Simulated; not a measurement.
# Na4Rb2Au2, RPBE: a self-consistent calculation at fixed positions

Program: an electronic-structure code (development build), plane waves with its own PAW datasets. The cell is a known structure type with other elements put in, then strained and with its atoms displaced. It was generated, and needn't be a real material.

## Input

Lengths are in Å, energies in eV and positions fractional. Keys for the starting density, mixing and convergence are left out.

```yaml
crystal:
  lattice:
    - [5.349174, -0.018215, -0.021715]
    - [-2.690361, 4.712506, -0.003626]
    - [-0.043221, -0.033288, 10.805462]
  atoms:
    - { symbol: Na, position: [0.325875, 0.667132, 0.576042] }
    - { symbol: Na, position: [0.661379, 0.328602, 0.079707] }
    - { symbol: Na, position: [0.339071, 0.674435, 0.917447] }
    - { symbol: Na, position: [0.674413, 0.331331, 0.419622] }
    - { symbol: Rb, position: [0.00674, 0.999896, 0.252166] }
    - { symbol: Rb, position: [0.992639, 0.988168, 0.753293] }
    - { symbol: Au, position: [0.342572, 0.670409, 0.251704] }
    - { symbol: Au, position: [0.669314, 0.330075, 0.747535] }
kpoints:
  mp_grid: { grid: [4, 4, 2], shift: [0.5, 0.5, 0.0] }
magnetization:
  spin_polarized: false
scf:
  occupations: { method: fermi_dirac }
  lower_state_search: "off"
hamiltonian:
  pseudopotentials: { kind: paw }
  xc: rpbe
basis:
  ecutwfc: 420
```

## Result

- Free energy: -38831.7462 eV per cell, -4853.9683 eV per atom (its zero depends on the PAW datasets)
- Energy extrapolated to zero smearing: -38831.7040 eV per cell
- Valence electrons: 92
- k-points at the start of the run: 16
- Spin: not polarised

Electrons near each atom are the smooth valence density's integral over a sphere (radii in Å: Na 1.40, Rb 1.40, Au 1.40). The spheres may overlap, only waves up to 11 Å⁻¹ are summed, and the values aren't ionic charges.

| Atom | Electrons |
|---|---|
| Na 1 | 8.21 |
| Na 2 | 8.21 |
| Na 3 | 8.21 |
| Na 4 | 8.21 |
| Rb 5 | 7.53 |
| Rb 6 | 7.53 |
| Au 7 | 17.77 |
| Au 8 | 17.77 |

Long-wave Fourier components of the smooth valence density, as its integral over the cell times exp(-iG·r), in electrons:

| h k l | d, Å | Re | Im |
|---|---|---|---|
| 0 0 1 | 10.805 | -0.57 | -0.08 |
| 0 0 2 | 5.402 | -29.1 | 0.69 |
| 0 1 0 | 4.703 | -17.3 | 0.51 |
| 1 -1 0 | 4.663 | -19.3 | 0.11 |
| 1 0 0 | 4.636 | -18.8 | 0.64 |
| 0 1 -1 | 4.322 | -12.7 | 0.01 |
| 0 1 1 | 4.303 | 14.0 | 0.02 |
| 1 -1 -1 | 4.288 | -12.8 | 0.73 |
| 1 0 -1 | 4.276 | 13.1 | -0.88 |
| 1 -1 1 | 4.276 | 14.5 | -1.08 |
| 1 0 1 | 4.245 | -14.3 | 1.05 |
| 0 0 3 | 3.602 | 0.18 | -0.03 |
| 0 1 -2 | 3.558 | -3.43 | -0.69 |
| 1 -1 -2 | 3.537 | -3.50 | -0.15 |

This state isn't known to be the ground state.
